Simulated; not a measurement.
# CuO2Ca2Br2, r2SCAN: a self-consistent calculation at fixed positions

Program: an electronic-structure code (development build), plane waves with its own PAW datasets. The cell is strained, with displaced atoms. It was generated, and needn't be a real material.

## Input

Lengths are in Å, energies in eV and positions fractional. Keys for the starting density, mixing and convergence are left out.

```yaml
crystal:
  lattice:
    - [0.021363, 3.694259, -0.054355]
    - [4.01367, 0.021363, -0.140679]
    - [2.330894, 1.978894, -8.818464]
  atoms:
    - { symbol: Cu, position: [0.999367, 0.036881, 0.985631] }
    - { symbol: O, position: [0.529842, 0.98519, 0.991169] }
    - { symbol: O, position: [0.035296, 0.520383, 0.986425] }
    - { symbol: Ca, position: [0.419731, 0.38477, 0.183108] }
    - { symbol: Ca, position: [0.571143, 0.61109, 0.811767] }
    - { symbol: Br, position: [0.20109, 0.144987, 0.644749] }
    - { symbol: Br, position: [0.829617, 0.848436, 0.335105] }
kpoints:
  mp_grid: { grid: [5, 5, 2], shift: [0.0, 0.5, 0.5] }
magnetization:
  spin_polarized: false
scf:
  occupations: { method: fermi_dirac }
  lower_state_search: "off"
hamiltonian:
  pseudopotentials: { kind: paw }
  xc: r2scan
basis:
  ecutwfc: 500
```

## Result

- Free energy: -17006.6630 eV per cell, -2429.5233 eV per atom (its zero depends on the PAW datasets)
- Energy extrapolated to zero smearing: -17006.6531 eV per cell
- Valence electrons: 65
- k-points at the start of the run: 25
- Spin: not polarised

Electrons near each atom are the smooth valence density's integral over a sphere (radii in Å: Cu 1.40, O 0.95, Ca 1.40, Br 1.40). The spheres may overlap, only waves up to 11 Å⁻¹ are summed, and the values aren't ionic charges.

| Atom | Electrons |
|---|---|
| Cu 1 | 19.45 |
| O 2 | 5.77 |
| O 3 | 5.71 |
| Ca 4 | 8.42 |
| Ca 5 | 8.53 |
| Br 6 | 6.16 |
| Br 7 | 6.17 |

Long-wave Fourier components of the smooth valence density, as its integral over the cell times exp(-iG·r), in electrons:

| h k l | d, Å | Re | Im |
|---|---|---|---|
| 0 0 1 | 8.702 | 29.9 | 2.16 |
| 0 0 2 | 4.351 | 13.5 | 3.69 |
| 0 1 1 | 3.966 | 6.37 | -1.39 |
| 0 1 0 | 3.845 | 10.4 | -2.53 |
| 1 0 1 | 3.633 | 9.79 | 0.85 |
| 1 0 0 | 3.592 | 7.12 | -0.73 |
| 0 1 2 | 3.411 | 8.75 | -1.03 |
| 0 1 -1 | 3.193 | 11.2 | -3.24 |
| 1 0 2 | 3.156 | 11.4 | 2.83 |
| 1 0 -1 | 3.076 | 9.34 | -0.56 |
| 0 0 3 | 2.901 | 17.3 | 6.17 |
| 1 1 1 | 2.728 | 20.4 | -0.10 |
| 0 1 3 | 2.724 | 26.9 | 2.41 |
| 1 -1 0 | 2.702 | 19.5 | 4.46 |

This state isn't known to be the ground state.
